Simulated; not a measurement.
# Ga2H2SrTlCl, r2SCAN: a self-consistent calculation at fixed positions

Program: an electronic-structure code (development build), plane waves with its own PAW datasets. The cell is a stack of two films. It was generated, and needn't be a real material.

## Input

Lengths are in Å, energies in eV and positions fractional. Keys for the starting density, mixing and convergence are left out.

```yaml
crystal:
  lattice:
    - [4.145408, 0.178085, 0.046215]
    - [0.171753, 4.049446, 0.024062]
    - [0.089755, 0.048454, 8.399783]
  atoms:
    - { symbol: Ga, position: [0.546713, 0.451137, 0.063113] }
    - { symbol: Ga, position: [0.633889, 0.456543, 0.437357] }
    - { symbol: H, position: [0.183495, 0.432125, 0.085133] }
    - { symbol: H, position: [0.976564, 0.439442, 0.441157] }
    - { symbol: Sr, position: [0.088424, 0.978784, 0.268167] }
    - { symbol: Tl, position: [0.74113, 0.641727, 0.649182] }
    - { symbol: Cl, position: [0.234115, 0.183911, 0.845082] }
kpoints:
  mp_grid: { grid: [4, 5, 2], shift: [0.5, 0.0, 0.0] }
magnetization:
  spin_polarized: false
scf:
  occupations: { method: fermi_dirac, width: 0.0344 }
  lower_state_search: "off"
hamiltonian:
  pseudopotentials: { kind: paw }
  xc: r2scan
basis:
  ecutwfc: 500
```

## Result

- Free energy: -23706.9622 eV per cell, -3386.7089 eV per atom (its zero depends on the PAW datasets)
- Energy extrapolated to zero smearing: -23706.9571 eV per cell
- Valence electrons: 58
- k-points at the start of the run: 20
- Spin: not polarised

Electrons near each atom are the smooth valence density's integral over a sphere (radii in Å: Ga 1.40, H 0.66, Sr 1.40, Tl 1.40, Cl 1.28). The spheres may overlap, only waves up to 11 Å⁻¹ are summed, and the values aren't ionic charges.

| Atom | Electrons |
|---|---|
| Ga 1 | 12.03 |
| Ga 2 | 13.08 |
| H 3 | 0.74 |
| H 4 | 0.80 |
| Sr 5 | 8.06 |
| Tl 6 | 11.60 |
| Cl 7 | 6.18 |

Long-wave Fourier components of the smooth valence density, as its integral over the cell times exp(-iG·r), in electrons:

| h k l | d, Å | Re | Im |
|---|---|---|---|
| 0 0 1 | 8.398 | -4.46 | -4.16 |
| 0 0 2 | 4.199 | 5.20 | -2.77 |
| 1 0 0 | 4.133 | -10.6 | 11.1 |
| 0 1 0 | 4.038 | -19.1 | -3.37 |
| 1 0 1 | 3.740 | -5.28 | -11.2 |
| 1 0 -1 | 3.678 | -0.65 | -13.1 |
| 0 1 1 | 3.654 | 0.11 | -6.57 |
| 0 1 -1 | 3.625 | 7.09 | -6.28 |
| 1 1 0 | 3.020 | 11.5 | -13.0 |
| 1 0 2 | 2.977 | -6.68 | 11.7 |
| 0 1 2 | 2.926 | -9.07 | 1.68 |
| 1 0 -2 | 2.915 | -19.7 | 4.35 |
| 0 1 -2 | 2.896 | -23.5 | -11.2 |
| 1 1 1 | 2.863 | 3.58 | -8.87 |

This state isn't known to be the ground state.
